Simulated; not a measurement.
# Lu9Mo, a composed functional: a self-consistent calculation at fixed positions

Program: an electronic-structure code (development build), plane waves with its own PAW datasets. The system is an isolated atom, molecule or cluster in a periodic box.

## Input

Lengths are in Å, energies in eV and positions fractional. Keys for the starting density, mixing and convergence are left out.

```yaml
crystal:
  lattice:
    - [14.955797, 0.0, 0.0]
    - [0.0, 14.955797, 0.0]
    - [0.0, 0.0, 14.955797]
  atoms:
    - { symbol: Lu, position: [0.437300939, 0.391402065, 0.360056301] }
    - { symbol: Lu, position: [0.603126541, 0.321379633, 0.5] }
    - { symbol: Lu, position: [0.437300939, 0.391402065, 0.639943699] }
    - { symbol: Lu, position: [0.293746919, 0.5, 0.5] }
    - { symbol: Lu, position: [0.625398122, 0.5, 0.360056301] }
    - { symbol: Lu, position: [0.603126541, 0.678620367, 0.5] }
    - { symbol: Lu, position: [0.625398122, 0.5, 0.639943699] }
    - { symbol: Lu, position: [0.437300939, 0.608597935, 0.360056301] }
    - { symbol: Mo, position: [0.5, 0.5, 0.5], spin: 2 }
    - { symbol: Lu, position: [0.437300939, 0.608597935, 0.639943699] }
kpoints:
  mp_grid: { grid: [1, 1, 1], shift: [0.0, 0.0, 0.0] }
magnetization:
  spin_polarized: true
scf:
  occupations: { method: fermi_dirac }
hamiltonian:
  pseudopotentials: { kind: paw }
  xc: { exchange: b88, correlation: pbe }
total_charge: 1
basis:
  ecutwfc: 420
```

## Result

- Free energy: -137859.1901 eV per cell, -13785.9190 eV per atom (its zero depends on the PAW datasets)
- Energy extrapolated to zero smearing: -137858.9270 eV per cell
- Valence electrons: 238
- k-points at the start of the run: 1
- Spin: collinear, with every site's spin moment under 0.01 μB

Electrons near each atom are the smooth valence density's integral over a sphere (radii in Å: Lu 1.40, Mo 1.40). The spheres may overlap, only waves up to 11 Å⁻¹ are summed, and the values aren't ionic charges.

| Atom | Electrons |
|---|---|
| Lu 1 | 22.87 |
| Lu 2 | 22.74 |
| Lu 3 | 22.87 |
| Lu 4 | 22.74 |
| Lu 5 | 22.87 |
| Lu 6 | 22.74 |
| Lu 7 | 22.87 |
| Lu 8 | 22.87 |
| Mo 9 | 12.88 |
| Lu 10 | 22.87 |

Long-wave Fourier components of the smooth valence density, as its integral over the cell times exp(-iG·r), in electrons:

| h k l | d, Å | Re | Im |
|---|---|---|---|
| 0 0 1 | 14.956 | -180 | 0.00 |
| 0 1 0 | 14.956 | -184 | 0.00 |
| 1 0 0 | 14.956 | -184 | 3.09 |
| 0 1 1 | 10.575 | 136 | 0.00 |
| 0 1 -1 | 10.575 | 136 | 0.00 |
| 1 0 1 | 10.575 | 136 | -3.98 |
| 1 0 -1 | 10.575 | 136 | -3.98 |
| 1 1 0 | 10.575 | 139 | 5.08 |
| 1 -1 0 | 10.575 | 139 | 5.08 |
| 1 1 1 | 8.635 | -100 | -6.79 |
| 1 1 -1 | 8.635 | -100 | -6.79 |
| 1 -1 1 | 8.635 | -100 | -6.79 |
| 1 -1 -1 | 8.635 | -100 | -6.79 |
| 0 0 2 | 7.478 | 56.5 | 0.00 |

This state isn't known to be the ground state.
